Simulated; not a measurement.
# NdAs, ωPBEh: a self-consistent calculation at fixed positions

Program: an electronic-structure code (development build), plane waves with its own PAW datasets. The cell matches entry 9008685 of the Crystallography Open Database, at 0.976 times its volume per atom.

## Input

Lengths are in Å, energies in eV and positions fractional. Keys for the starting density, mixing and convergence are left out.

```yaml
crystal:
  lattice:
    - [0.0, 2.954785, 2.954785]
    - [2.954785, 0.0, 2.954785]
    - [2.954785, 2.954785, 0.0]
  atoms:
    - { symbol: Nd, position: [0.0, 0.0, 0.0] }
    - { symbol: As, position: [0.5, 0.5, 0.5] }
kpoints:
  mp_grid: { grid: [3, 3, 3], shift: [0, 0, 0] }
magnetization:
  spin_polarized: false
scf:
  occupations: { method: fermi_dirac }
hamiltonian:
  pseudopotentials: { kind: paw }
  xc: wpbeh
basis:
  ecutwfc: 420
```

## Result

The hybrid ran on the mesh above. Its free energy and density were then corrected to a 5×5×5 mesh, by adding the change that a PBE run showed between the two meshes.

- Free energy: -12184.9616 eV per cell, -6092.4808 eV per atom (its zero depends on the PAW datasets)
- Valence electrons: 29
- Spin: not polarised

Electrons near each atom are the smooth valence density's integral over a sphere (radii in Å: Nd 1.40, As 1.40). The spheres may overlap, only waves up to 11 Å⁻¹ are summed, and the values aren't ionic charges.

| Atom | Electrons |
|---|---|
| Nd 1 | 11.45 |
| As 2 | 14.33 |

Long-wave Fourier components of the smooth valence density, as its integral over the cell times exp(-iG·r), in electrons:

| h k l | d, Å | Re | Im |
|---|---|---|---|
| 0 0 1 | 3.412 | -3.49 | 0.00 |
| 0 1 0 | 3.412 | -3.48 | 0.00 |
| 1 0 0 | 3.412 | -3.48 | 0.00 |
| 1 1 1 | 3.412 | -3.48 | 0.00 |
| 0 1 1 | 2.955 | 16.4 | 0.00 |
| 1 0 1 | 2.955 | 16.4 | 0.00 |
| 1 1 0 | 2.955 | 16.4 | 0.00 |
| 0 1 -1 | 2.089 | 10.9 | 0.00 |
| 1 0 -1 | 2.089 | 10.9 | 0.00 |
| 1 1 2 | 2.089 | 10.9 | 0.00 |
| 1 2 1 | 2.089 | 10.9 | 0.00 |
| 1 -1 0 | 2.089 | 10.9 | 0.00 |
| 2 1 1 | 2.089 | 10.9 | 0.00 |
| 1 1 -1 | 1.782 | -3.98 | 0.00 |

A later search on this cell and these settings reached a state 156 meV per atom lower, so the state above isn't the ground state.
